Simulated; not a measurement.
# La2NiO4, r2SCAN +U: a self-consistent calculation at fixed positions

Program: an electronic-structure code (development build), plane waves with its own PAW datasets. The cell matches entry 2002192 of the Crystallography Open Database, at 1.021 times its volume per atom.

## Input

Lengths are in Å, energies in eV and positions fractional. Keys for the starting density, mixing and convergence are left out.

```yaml
crystal:
  lattice:
    - [-1.94782356, 1.94782356, 6.36654865]
    - [1.94782356, -1.94782356, 6.36654865]
    - [1.94782356, 1.94782356, -6.36654865]
  atoms:
    - { symbol: La, position: [0.3614, 0.3614, 0.0] }
    - { symbol: La, position: [0.6386, 0.6386, 0.0] }
    - { symbol: Ni, position: [0.0, 0.0, 0.0] }
    - { symbol: O, position: [0.5, 0.0, 0.5] }
    - { symbol: O, position: [0.0, 0.5, 0.5] }
    - { symbol: O, position: [0.177, 0.177, 0.0] }
    - { symbol: O, position: [0.823, 0.823, 0.0] }
kpoints:
  mp_grid: { grid: [5, 5, 6], shift: [0.0, 0.0, 0.5] }
magnetization:
  spin_polarized: true
scf:
  occupations: { method: fermi_dirac }
hamiltonian:
  pseudopotentials: { kind: paw }
  xc: r2scan
  hubbard:
    projectors: all-electron-ortho-atomic
    sites: [{ species: Ni, l: d, u_eff: 1.89 }]
total_charge: -1
basis:
  ecutwfc: 500
```

## Result

- Free energy: -20644.0886 eV per cell, -2949.1555 eV per atom (its zero depends on the PAW datasets)
- Energy extrapolated to zero smearing: -20644.0431 eV per cell
- Valence electrons: 65
- k-points at the start of the run: 45
- Spin: collinear
- Total spin moment of the cell: about 1.6 μB

Electrons near each atom are the smooth valence density's integral over a sphere (radii in Å: La 1.40, Ni 1.38, O 0.95). The spheres may overlap, only waves up to 11 Å⁻¹ are summed, and the values aren't ionic charges. The spin moments are the program's own, from other spheres that don't overlap.

| Atom | Electrons | Spin moment, μB |
|---|---|---|
| La 1 | 8.29 | -0.01 |
| La 2 | 8.29 | -0.01 |
| Ni 3 | 18.29 | 1.37 |
| O 4 | 5.81 | 0.07 |
| O 5 | 5.81 | 0.07 |
| O 6 | 5.68 | 0.04 |
| O 7 | 5.68 | 0.04 |

Eigenvalues of the Hubbard occupation matrices (spin up; spin down):

- Ni 3 3d: 0.99 0.99 0.99 0.99 0.99; 0.17 0.45 0.98 0.98 0.98

Long-wave Fourier components of the smooth valence density, as its integral over the cell times exp(-iG·r), in electrons:

| h k l | d, Å | Re | Im |
|---|---|---|---|
| 1 1 -1 | 6.367 | 18.3 | 0.00 |
| 0 1 -1 | 3.725 | 12.2 | 0.00 |
| 0 1 0 | 3.725 | 12.2 | 0.00 |
| 1 0 0 | 3.725 | 12.2 | 0.00 |
| 1 0 -1 | 3.725 | 12.2 | 0.00 |
| 2 2 -2 | 3.183 | 12.6 | 0.00 |
| 1 2 -2 | 2.870 | 11.1 | 0.00 |
| 1 2 -1 | 2.870 | 11.1 | 0.00 |
| 2 1 -1 | 2.870 | 11.1 | 0.00 |
| 2 1 -2 | 2.870 | 11.1 | 0.00 |
| 0 0 1 | 2.755 | 19.9 | 0.00 |
| 1 -1 0 | 2.755 | 19.9 | 0.00 |
| 0 2 -1 | 2.528 | -1.47 | 0.00 |
| 1 1 0 | 2.528 | -1.47 | 0.00 |

This state isn't known to be the ground state.
